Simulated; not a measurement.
# ScAu, a composed functional: a self-consistent calculation at fixed positions

Program: an electronic-structure code (development build), plane waves with its own PAW datasets. The cell is strained, with displaced atoms. It was generated, and needn't be a real material.

## Input

Lengths are in Å, energies in eV and positions fractional. Keys for the starting density, mixing and convergence are left out.

```yaml
crystal:
  lattice:
    - [3.359359, 0.006133, -0.002221]
    - [0.006133, 3.225245, 0.013284]
    - [-0.002221, 0.013284, 3.332014]
  atoms:
    - { symbol: Sc, position: [0.513632, 0.506707, 0.52345] }
    - { symbol: Au, position: [0.998523, 0.017885, 0.004967] }
kpoints:
  mp_grid: { grid: [5, 6, 5], shift: [0.5, 0.0, 0.0] }
magnetization:
  spin_polarized: false
scf:
  occupations: { method: fermi_dirac }
  lower_state_search: "off"
hamiltonian:
  pseudopotentials: { kind: paw }
  xc:
    exchange: { pbe: { weight: 1.0, kappa: 0.666, mu: 0.1445 } }
    correlation: lda
basis:
  ecutwfc: 420
```

## Result

- Free energy: -15254.0085 eV per cell, -7627.0043 eV per atom (its zero depends on the PAW datasets)
- Energy extrapolated to zero smearing: -15253.9769 eV per cell
- Valence electrons: 30
- k-points at the start of the run: 76
- Spin: not polarised

Electrons near each atom are the smooth valence density's integral over a sphere (radii in Å: Sc 1.40, Au 1.40). The spheres may overlap, only waves up to 11 Å⁻¹ are summed, and the values aren't ionic charges.

| Atom | Electrons |
|---|---|
| Sc 1 | 9.67 |
| Au 2 | 18.06 |

Long-wave Fourier components of the smooth valence density, as its integral over the cell times exp(-iG·r), in electrons:

| h k l | d, Å | Re | Im |
|---|---|---|---|
| 1 0 0 | 3.359 | 5.97 | 0.72 |
| 0 0 1 | 3.332 | 5.97 | 0.63 |
| 0 1 0 | 3.225 | 5.71 | -1.13 |
| 1 0 -1 | 2.367 | 14.0 | 0.67 |
| 1 0 1 | 2.364 | 13.9 | -1.35 |
| 1 1 0 | 2.331 | 13.7 | -1.54 |
| 0 1 1 | 2.327 | 13.6 | -2.19 |
| 1 -1 0 | 2.322 | 13.7 | 0.86 |
| 0 1 -1 | 2.308 | 13.5 | -0.20 |
| 1 1 1 | 1.914 | 2.64 | 0.19 |
| 1 -1 -1 | 1.911 | 2.49 | 0.57 |
| 1 1 -1 | 1.905 | 2.51 | -0.53 |
| 1 -1 1 | 1.899 | 2.55 | 1.30 |
| 2 0 0 | 1.680 | 7.96 | -0.42 |

This state isn't known to be the ground state.
